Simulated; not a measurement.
# SnPt, r2SCAN: a self-consistent calculation at fixed positions

Program: an electronic-structure code (development build), plane waves with its own PAW datasets. The cell is a crystal's, with a point defect. It was generated, and needn't be a real material.

## Input

Lengths are in Å, energies in eV and positions fractional. Keys for the starting density, mixing and convergence are left out.

```yaml
crystal:
  lattice:
    - [-0.019737, 3.12535, 3.103463]
    - [3.086545, -0.032536, 3.116262]
    - [3.052196, 3.1038, 0.001813]
  atoms:
    - { symbol: Sn, position: [0.944208, 0.135995, 0.957836] }
    - { symbol: Pt, position: [0.584336, 0.546524, 0.355855] }
kpoints:
  mp_grid: { grid: [5, 5, 5], shift: [0.5, 0.0, 0.5] }
magnetization:
  spin_polarized: false
scf:
  occupations: { method: fermi_dirac }
  lower_state_search: "off"
hamiltonian:
  pseudopotentials: { kind: paw }
  xc: r2scan
basis:
  ecutwfc: 500
```

## Result

- Free energy: -18574.7019 eV per cell, -9287.3509 eV per atom (its zero depends on the PAW datasets)
- Energy extrapolated to zero smearing: -18574.6886 eV per cell
- Valence electrons: 32
- k-points at the start of the run: 63
- Spin: not polarised

Electrons near each atom are the smooth valence density's integral over a sphere (radii in Å: Sn 1.40, Pt 1.40). The spheres may overlap, only waves up to 11 Å⁻¹ are summed, and the values aren't ionic charges.

| Atom | Electrons |
|---|---|
| Sn 1 | 12.06 |
| Pt 2 | 16.84 |

Long-wave Fourier components of the smooth valence density, as its integral over the cell times exp(-iG·r), in electrons:

| h k l | d, Å | Re | Im |
|---|---|---|---|
| 0 1 0 | 3.617 | -6.03 | -3.43 |
| 1 0 0 | 3.598 | -2.11 | 9.63 |
| 1 1 1 | 3.567 | -3.54 | -3.27 |
| 0 0 1 | 3.564 | 1.22 | -7.48 |
| 1 0 1 | 3.131 | 17.3 | 8.96 |
| 1 1 0 | 3.109 | 14.9 | -12.2 |
| 0 1 1 | 3.079 | 15.9 | 1.99 |
| 1 -1 0 | 2.215 | 9.46 | 3.73 |
| 0 1 -1 | 2.210 | 5.35 | -12.4 |
| 2 1 1 | 2.202 | 12.7 | -2.58 |
| 1 2 1 | 2.193 | 10.0 | -6.72 |
| 1 0 -1 | 2.183 | 6.78 | -6.83 |
| 1 1 2 | 2.176 | 9.85 | 6.34 |
| 1 -1 1 | 1.895 | -4.08 | 1.32 |

This state isn't known to be the ground state.
